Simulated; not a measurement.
# Ge4Ir4Lu4, a composed functional: a self-consistent calculation at fixed positions

Program: an electronic-structure code (development build), plane waves with its own PAW datasets. The cell is a known structure type with other elements put in, at an estimated volume. It was generated, and needn't be a real material.

## Input

Lengths are in Å, energies in eV and positions fractional. Keys for the starting density, mixing and convergence are left out.

```yaml
crystal:
  lattice:
    - [6.782742, 0.0, 0.0]
    - [0.0, 4.24525549, 0.0]
    - [0.0, 0.0, 7.54499466]
  atoms:
    - { symbol: Ge, position: [0.788, 0.25, 0.607] }
    - { symbol: Ge, position: [0.712, 0.75, 0.107] }
    - { symbol: Ge, position: [0.288, 0.25, 0.893] }
    - { symbol: Ge, position: [0.212, 0.75, 0.393] }
    - { symbol: Ir, position: [0.155, 0.25, 0.561] }
    - { symbol: Ir, position: [0.345, 0.75, 0.061] }
    - { symbol: Ir, position: [0.655, 0.25, 0.939] }
    - { symbol: Ir, position: [0.845, 0.75, 0.439] }
    - { symbol: Lu, position: [0.506, 0.25, 0.301] }
    - { symbol: Lu, position: [0.994, 0.75, 0.801] }
    - { symbol: Lu, position: [0.006, 0.25, 0.199] }
    - { symbol: Lu, position: [0.494, 0.75, 0.699] }
kpoints:
  mp_grid: { grid: [3, 4, 3], shift: [0.5, 0.5, 0.0] }
magnetization:
  spin_polarized: false
scf:
  occupations: { method: methfessel_paxton, width: 0.2238 }
  lower_state_search: "off"
hamiltonian:
  pseudopotentials: { kind: paw }
  xc: { exchange: { rpw86: 0.51, rpbe: 0.49 }, correlation: vwn5 }
basis:
  ecutwfc: 420
```

## Result

- Free energy: -125126.4943 eV per cell, -10427.2079 eV per atom (its zero depends on the PAW datasets)
- Energy extrapolated to zero smearing: -125126.4929 eV per cell
- Valence electrons: 224
- k-points at the start of the run: 8
- Spin: not polarised

Electrons near each atom are the smooth valence density's integral over a sphere (radii in Å: Ge 1.40, Ir 1.40, Lu 1.40). The spheres may overlap, only waves up to 11 Å⁻¹ are summed, and the values aren't ionic charges.

| Atom | Electrons |
|---|---|
| Ge 1 | 13.40 |
| Ge 2 | 13.40 |
| Ge 3 | 13.40 |
| Ge 4 | 13.40 |
| Ir 5 | 16.20 |
| Ir 6 | 16.20 |
| Ir 7 | 16.20 |
| Ir 8 | 16.20 |
| Lu 9 | 22.96 |
| Lu 10 | 22.96 |
| Lu 11 | 22.96 |
| Lu 12 | 22.96 |

Long-wave Fourier components of the smooth valence density, as its integral over the cell times exp(-iG·r), in electrons:

| h k l | d, Å | Re | Im |
|---|---|---|---|
| 1 0 1 | 5.044 | -11.1 | 0.00 |
| 1 0 -1 | 5.044 | -11.1 | 0.00 |
| 0 0 2 | 3.772 | -17.4 | 0.00 |
| 0 1 1 | 3.700 | -27.9 | 0.00 |
| 0 1 -1 | 3.700 | 27.9 | 0.00 |
| 2 0 0 | 3.391 | 19.8 | 0.00 |
| 1 0 2 | 3.297 | 12.0 | 0.00 |
| 1 0 -2 | 3.297 | -12.0 | 0.00 |
| 1 1 1 | 3.248 | 1.48 | 0.00 |
| 1 1 -1 | 3.248 | 1.48 | 0.00 |
| 1 -1 1 | 3.248 | -1.48 | 0.00 |
| 1 -1 -1 | 3.248 | -1.48 | 0.00 |
| 2 0 1 | 3.093 | -1.98 | 0.00 |
| 2 0 -1 | 3.093 | 1.98 | 0.00 |

This state isn't known to be the ground state.
